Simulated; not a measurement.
# TaRh3, r2SCAN: a self-consistent calculation at fixed positions

Program: an electronic-structure code (development build), plane waves with its own PAW datasets. The cell is a known structure type with other elements put in, at an estimated volume. It was generated, and needn't be a real material.

## Input

Lengths are in Å, energies in eV and positions fractional. Keys for the starting density, mixing and convergence are left out.

```yaml
crystal:
  lattice:
    - [3.858472, 0.0, 0.0]
    - [0.0, 3.858472, 0.0]
    - [0.0, 0.0, 3.858472]
  atoms:
    - { symbol: Ta, position: [0.0, 0.0, 0.0] }
    - { symbol: Rh, position: [0.0, 0.5, 0.5] }
    - { symbol: Rh, position: [0.5, 0.0, 0.5] }
    - { symbol: Rh, position: [0.5, 0.5, 0.0] }
kpoints:
  mp_grid: { grid: [5, 5, 5], shift: [0.0, 0.0, 0.0] }
magnetization:
  spin_polarized: false
scf:
  occupations: { method: fermi_dirac, width: 0.0547 }
  lower_state_search: "off"
hamiltonian:
  pseudopotentials: { kind: paw }
  xc: r2scan
basis:
  ecutwfc: 500
```

## Result

- Free energy: -29192.7125 eV per cell, -7298.1781 eV per atom (its zero depends on the PAW datasets)
- Energy extrapolated to zero smearing: -29192.6968 eV per cell
- Valence electrons: 64
- k-points at the start of the run: 10
- Spin: not polarised

Electrons near each atom are the smooth valence density's integral over a sphere (radii in Å: Ta 1.40, Rh 1.40). The spheres may overlap, only waves up to 11 Å⁻¹ are summed, and the values aren't ionic charges.

| Atom | Electrons |
|---|---|
| Ta 1 | 11.28 |
| Rh 2 | 16.57 |
| Rh 3 | 16.57 |
| Rh 4 | 16.57 |

Long-wave Fourier components of the smooth valence density, as its integral over the cell times exp(-iG·r), in electrons:

| h k l | d, Å | Re | Im |
|---|---|---|---|
| 0 0 1 | 3.858 | -4.40 | 0.00 |
| 0 1 0 | 3.858 | -4.40 | 0.00 |
| 1 0 0 | 3.858 | -4.40 | 0.00 |
| 0 1 1 | 2.728 | -4.06 | 0.00 |
| 0 1 -1 | 2.728 | -4.06 | 0.00 |
| 1 0 1 | 2.728 | -4.06 | 0.00 |
| 1 0 -1 | 2.728 | -4.06 | 0.00 |
| 1 1 0 | 2.728 | -4.06 | 0.00 |
| 1 -1 0 | 2.728 | -4.06 | 0.00 |
| 1 1 1 | 2.228 | 27.4 | 0.00 |
| 1 1 -1 | 2.228 | 27.4 | 0.00 |
| 1 -1 1 | 2.228 | 27.4 | 0.00 |
| 1 -1 -1 | 2.228 | 27.4 | 0.00 |
| 0 0 2 | 1.929 | 22.0 | 0.00 |

This state isn't known to be the ground state.
